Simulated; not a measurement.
# Ce3PbAs4H4, a composed functional: a self-consistent calculation at fixed positions

Program: an electronic-structure code (development build), plane waves with its own PAW datasets. The cell is a crystal's, with a point defect. It was generated, and needn't be a real material.

## Input

Lengths are in Å, energies in eV and positions fractional. Keys for the starting density, mixing and convergence are left out.

```yaml
crystal:
  lattice:
    - [7.064751, 0.160297, -0.001926]
    - [0.085882, 3.604941, 0.008824]
    - [-0.002527, 0.021608, 8.91299]
  atoms:
    - { symbol: Ce, position: [0.228698, 0.270757, 0.338335] }
    - { symbol: Pb, position: [0.264863, 0.736109, 0.84073] }
    - { symbol: Ce, position: [0.726596, 0.255468, 0.157116] }
    - { symbol: Ce, position: [0.777523, 0.742722, 0.656177] }
    - { symbol: As, position: [0.091474, 0.251555, 0.036704] }
    - { symbol: As, position: [0.400942, 0.732364, 0.539449] }
    - { symbol: As, position: [0.582325, 0.24354, 0.458988] }
    - { symbol: As, position: [0.898405, 0.74169, 0.956775] }
    - { symbol: H, position: [0.088878, 0.261523, 0.651115] }
    - { symbol: H, position: [0.418004, 0.74858, 0.146682] }
    - { symbol: H, position: [0.580698, 0.238156, 0.845466] }
    - { symbol: H, position: [0.905872, 0.740838, 0.352164] }
kpoints:
  mp_grid: { grid: [3, 5, 2], shift: [0.5, 0.5, 0.5] }
magnetization:
  spin_polarized: false
scf:
  occupations: { method: fermi_dirac, width: 0.0248 }
  lower_state_search: "off"
hamiltonian:
  pseudopotentials: { kind: paw }
  xc:
    exchange: { pbe: { weight: 1.0, kappa: 1.266, mu: 0.2505 } }
    correlation: { pbe: { weight: 1.0, beta: 0.0692 } }
basis:
  ecutwfc: 420
```

## Result

- Free energy: -51383.1739 eV per cell, -4281.9312 eV per atom (its zero depends on the PAW datasets)
- Energy extrapolated to zero smearing: -51383.1461 eV per cell
- Valence electrons: 114
- k-points at the start of the run: 15
- Spin: not polarised

Electrons near each atom are the smooth valence density's integral over a sphere (radii in Å: Ce 1.40, Pb 1.40, As 1.40, H 0.66). The spheres may overlap, only waves up to 11 Å⁻¹ are summed, and the values aren't ionic charges.

| Atom | Electrons |
|---|---|
| Ce 1 | 9.46 |
| Pb 2 | 12.02 |
| Ce 3 | 9.43 |
| Ce 4 | 9.39 |
| As 5 | 14.48 |
| As 6 | 14.54 |
| As 7 | 14.60 |
| As 8 | 14.53 |
| H 9 | 0.58 |
| H 10 | 0.59 |
| H 11 | 0.57 |
| H 12 | 0.59 |

Long-wave Fourier components of the smooth valence density, as its integral over the cell times exp(-iG·r), in electrons:

| h k l | d, Å | Re | Im |
|---|---|---|---|
| 0 0 1 | 8.913 | 1.28 | 2.27 |
| 1 0 0 | 7.059 | -0.22 | -2.96 |
| 1 0 -1 | 5.536 | 35.7 | -0.83 |
| 1 0 1 | 5.532 | 39.7 | 1.23 |
| 0 0 2 | 4.457 | 28.6 | 3.25 |
| 1 0 -2 | 3.770 | -11.9 | 1.42 |
| 1 0 2 | 3.767 | 11.1 | 0.76 |
| 0 1 0 | 3.602 | -3.60 | 2.76 |
| 2 0 0 | 3.530 | -6.86 | 1.97 |
| 0 1 1 | 3.345 | -28.6 | 0.73 |
| 0 1 -1 | 3.334 | 28.8 | 1.79 |
| 2 0 -1 | 3.282 | 9.70 | 2.24 |
| 2 0 1 | 3.281 | -15.5 | -3.68 |
| 1 1 0 | 3.271 | 2.03 | 2.05 |

This state isn't known to be the ground state.
